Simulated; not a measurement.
# Ca2O10RbTa3, a composed functional: a self-consistent calculation at fixed positions

Program: an electronic-structure code (development build), plane waves with its own PAW datasets. The cell is disordered. It was generated, and needn't be a real material.

## Input

Lengths are in Å, energies in eV and positions fractional. Keys for the starting density, mixing and convergence are left out.

```yaml
crystal:
  lattice:
    - [6.906459, -0.072434, -0.164771]
    - [-0.816453, 5.297704, -2.335517]
    - [1.011658, 0.810764, 6.311666]
  atoms:
    - { symbol: Ca, position: [0.864239, 0.258404, 0.984575] }
    - { symbol: Ca, position: [0.976119, 0.062516, 0.35396] }
    - { symbol: O, position: [0.676457, 0.857524, 0.901453] }
    - { symbol: O, position: [0.726648, 0.51049, 0.455493] }
    - { symbol: O, position: [0.126735, 0.129254, 0.694385] }
    - { symbol: O, position: [0.746275, 0.82654, 0.556422] }
    - { symbol: O, position: [0.486199, 0.916981, 0.542701] }
    - { symbol: O, position: [0.964007, 0.623015, 0.277199] }
    - { symbol: O, position: [0.680963, 0.122808, 0.65905] }
    - { symbol: O, position: [0.585601, 0.064765, 0.170665] }
    - { symbol: O, position: [0.361871, 0.520439, 0.887386] }
    - { symbol: O, position: [0.189027, 0.423562, 0.252765] }
    - { symbol: Rb, position: [0.0453, 0.657878, 0.69168] }
    - { symbol: Ta, position: [0.379579, 0.120953, 0.917668] }
    - { symbol: Ta, position: [0.408818, 0.290802, 0.50029] }
    - { symbol: Ta, position: [0.550346, 0.615003, 0.198909] }
kpoints:
  mp_grid: { grid: [3, 3, 3], shift: [0.0, 0.5, 0.5] }
magnetization:
  spin_polarized: false
scf:
  occupations: { method: fermi_dirac, width: 0.0126 }
  lower_state_search: "off"
hamiltonian:
  pseudopotentials: { kind: paw }
  xc:
    exchange: { pbe: { weight: 1.0, kappa: 1.049, mu: 0.1916 } }
    correlation: pbesol
basis:
  ecutwfc: 420
```

## Result

- Free energy: -42278.6840 eV per cell, -2642.4178 eV per atom (its zero depends on the PAW datasets)
- Energy extrapolated to zero smearing: -42278.6798 eV per cell
- Valence electrons: 128
- k-points at the start of the run: 14
- Spin: not polarised

Electrons near each atom are the smooth valence density's integral over a sphere (radii in Å: Ca 1.40, O 0.95, Rb 1.40, Ta 1.40). The spheres may overlap, only waves up to 11 Å⁻¹ are summed, and the values aren't ionic charges.

| Atom | Electrons |
|---|---|
| Ca 1 | 8.52 |
| Ca 2 | 8.44 |
| O 3 | 5.37 |
| O 4 | 5.44 |
| O 5 | 5.55 |
| O 6 | 5.40 |
| O 7 | 5.47 |
| O 8 | 5.42 |
| O 9 | 5.49 |
| O 10 | 5.49 |
| O 11 | 5.46 |
| O 12 | 5.39 |
| Rb 13 | 7.54 |
| Ta 14 | 10.66 |
| Ta 15 | 10.66 |
| Ta 16 | 10.62 |

Long-wave Fourier components of the smooth valence density, as its integral over the cell times exp(-iG·r), in electrons:

| h k l | d, Å | Re | Im |
|---|---|---|---|
| 1 0 0 | 6.810 | -14.9 | 7.00 |
| 0 0 1 | 6.120 | -7.89 | -1.11 |
| 0 1 0 | 5.548 | 3.88 | -11.2 |
| 0 1 -1 | 4.860 | -4.34 | -18.4 |
| 1 0 1 | 4.785 | 1.13 | -3.80 |
| 1 -1 0 | 4.543 | 9.44 | 4.70 |
| 1 0 -1 | 4.349 | -9.74 | -1.72 |
| 1 -1 1 | 4.315 | -5.04 | 4.01 |
| 1 1 0 | 4.094 | -15.9 | 8.56 |
| 1 1 -1 | 3.674 | 9.00 | -0.29 |
| 0 1 1 | 3.627 | 1.99 | 9.24 |
| 2 0 0 | 3.405 | 10.4 | 1.25 |
| 1 -1 -1 | 3.217 | -11.2 | 13.2 |
| 1 1 1 | 3.185 | -1.64 | -8.11 |

This state isn't known to be the ground state.
